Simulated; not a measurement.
# O6W2, PBE +U with spin-orbit coupling: a self-consistent calculation at fixed positions

Program: an electronic-structure code (development build), plane waves with its own PAW datasets. The cell is strained, with displaced atoms. It was generated, and needn't be a real material.

## Input

Lengths are in Å, energies in eV and positions fractional. Keys for the starting density, mixing and convergence are left out.

```yaml
crystal:
  lattice:
    - [5.56386592, -0.01251645, 0.00996203]
    - [-0.01251645, 5.4642396, -0.04307152]
    - [0.00671245, -0.02902174, 3.752228]
  atoms:
    - { symbol: O, position: [0.23534072, 0.24562663, 0.49115428] }
    - { symbol: O, position: [0.74205283, 0.74470058, 0.50505698] }
    - { symbol: W, position: [0.24972698, 0.24960606, 0.93121888], spin: 1, spin_axis: [0.00179, -0.00773, 0.99997] }
    - { symbol: W, position: [0.72167078, 0.75312162, 0.07671784], spin: 1, spin_axis: [0.00179, -0.00773, 0.99997] }
    - { symbol: O, position: [0.99497309, 0.99908256, 0.00208661] }
    - { symbol: O, position: [0.48712558, 0.99477391, 0.03201262] }
    - { symbol: O, position: [0.50735829, 0.49512051, 0.9964987] }
    - { symbol: O, position: [0.99390431, 0.50545685, 0.00970029] }
kpoints:
  mp_grid: { grid: [3, 4, 5], shift: [0.0, 0.0, 0.5] }
magnetization:
  noncollinear: true
  spin_orbit: true
scf:
  occupations: { method: fermi_dirac }
hamiltonian:
  pseudopotentials: { kind: paw_fr }
  xc: pbe
  hubbard:
    projectors: all-electron-ortho-atomic
    sites: [{ species: W, l: d, u: 1.76, j: 0.79 }]
basis:
  ecutwfc: 420
```

## Result

- Free energy: -24221.9577 eV per cell, -3027.7447 eV per atom (its zero depends on the PAW datasets)
- Energy extrapolated to zero smearing: -24221.9502 eV per cell
- Valence electrons: 64
- k-points at the start of the run: 60
- Spin: spinor wavefunctions, with every site's spin moment under 0.01 μB

Electrons near each atom are the smooth valence density's integral over a sphere (radii in Å: O 0.95, W 1.40). The spheres may overlap, only waves up to 11 Å⁻¹ are summed, and the values aren't ionic charges.

| Atom | Electrons |
|---|---|
| O 1 | 5.96 |
| O 2 | 6.02 |
| W 3 | 13.53 |
| W 4 | 13.93 |
| O 5 | 5.68 |
| O 6 | 5.80 |
| O 7 | 5.80 |
| O 8 | 5.66 |

Eigenvalues of the Hubbard occupation matrices (spin and orbital together):

- W 3 5d: 0.34 0.34 0.35 0.35 0.36 0.36 0.39 0.39 0.40 0.40
- W 4 5d: 0.34 0.34 0.36 0.36 0.36 0.36 0.39 0.39 0.41 0.41

Long-wave Fourier components of the smooth valence density, as its integral over the cell times exp(-iG·r), in electrons:

| h k l | d, Å | Re | Im |
|---|---|---|---|
| 1 0 0 | 5.564 | -1.55 | 0.05 |
| 0 1 0 | 5.464 | 0.20 | 0.24 |
| 1 -1 0 | 3.907 | 27.7 | 1.30 |
| 1 1 0 | 3.890 | -27.6 | -2.98 |
| 0 0 1 | 3.752 | 25.6 | -1.78 |
| 1 0 1 | 3.116 | 4.83 | 0.96 |
| 0 1 -1 | 3.116 | -6.15 | 0.90 |
| 1 0 -1 | 3.106 | -7.30 | -1.18 |
| 0 1 1 | 3.071 | 6.24 | -0.83 |
| 2 0 0 | 2.782 | -4.03 | -2.66 |
| 0 2 0 | 2.732 | -4.32 | 0.00 |
| 1 -1 1 | 2.725 | 3.51 | 0.88 |
| 1 1 -1 | 2.712 | -2.24 | -1.95 |
| 1 1 1 | 2.689 | -3.30 | 0.98 |

This state isn't known to be the ground state.
